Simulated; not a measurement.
# CaSb2As2, revPBE: a self-consistent calculation at fixed positions

Program: an electronic-structure code (development build), plane waves with its own PAW datasets. The cell is a known structure type with other elements put in, at an estimated volume. It was generated, and needn't be a real material.

## Input

Lengths are in Å, energies in eV and positions fractional. Keys for the starting density, mixing and convergence are left out.

```yaml
crystal:
  lattice:
    - [2.11515, 3.663547, 0.0]
    - [-2.11515, 3.663547, 0.0]
    - [0.0, -2.442365, 8.964403]
  atoms:
    - { symbol: Ca, position: [0.0, 0.0, 0.0] }
    - { symbol: Sb, position: [0.2086, 0.2086, 0.6258] }
    - { symbol: Sb, position: [0.7914, 0.7914, 0.3742] }
    - { symbol: As, position: [0.40736, 0.40736, 0.22208] }
    - { symbol: As, position: [0.59264, 0.59264, 0.77792] }
kpoints:
  mp_grid: { grid: [5, 5, 2], shift: [0.0, 0.0, 0.0] }
magnetization:
  spin_polarized: false
scf:
  occupations: { method: fermi_dirac }
  lower_state_search: "off"
hamiltonian:
  pseudopotentials: { kind: paw }
  xc: revpbe
basis:
  ecutwfc: 420
```

## Result

- Free energy: -24523.1135 eV per cell, -4904.6227 eV per atom (its zero depends on the PAW datasets)
- Energy extrapolated to zero smearing: -24523.0588 eV per cell
- Valence electrons: 70
- k-points at the start of the run: 18
- Spin: not polarised

Electrons near each atom are the smooth valence density's integral over a sphere (radii in Å: Ca 1.40, Sb 1.40, As 1.40). The spheres may overlap, only waves up to 11 Å⁻¹ are summed, and the values aren't ionic charges.

| Atom | Electrons |
|---|---|
| Ca 1 | 8.36 |
| Sb 2 | 12.98 |
| Sb 3 | 12.98 |
| As 4 | 14.01 |
| As 5 | 14.01 |

Long-wave Fourier components of the smooth valence density, as its integral over the cell times exp(-iG·r), in electrons:

| h k l | d, Å | Re | Im |
|---|---|---|---|
| 0 0 1 | 8.964 | -5.54 | 0.00 |
| 0 0 2 | 4.482 | -16.1 | 0.00 |
| 0 1 0 | 3.630 | -7.19 | 0.00 |
| 1 1 -1 | 3.630 | -7.19 | 0.00 |
| 1 0 0 | 3.630 | -7.19 | 0.00 |
| 0 1 -1 | 3.535 | -2.27 | 0.00 |
| 1 1 0 | 3.535 | -2.27 | 0.00 |
| 1 0 -1 | 3.535 | -2.27 | 0.00 |
| 0 1 1 | 3.217 | 0.81 | 0.00 |
| 1 0 1 | 3.217 | 0.81 | 0.00 |
| 1 1 -2 | 3.217 | 0.82 | 0.00 |
| 0 1 -2 | 3.028 | 42.4 | 0.00 |
| 1 0 -2 | 3.028 | 42.4 | 0.00 |
| 1 1 1 | 3.028 | 42.4 | 0.00 |

This state isn't known to be the ground state.
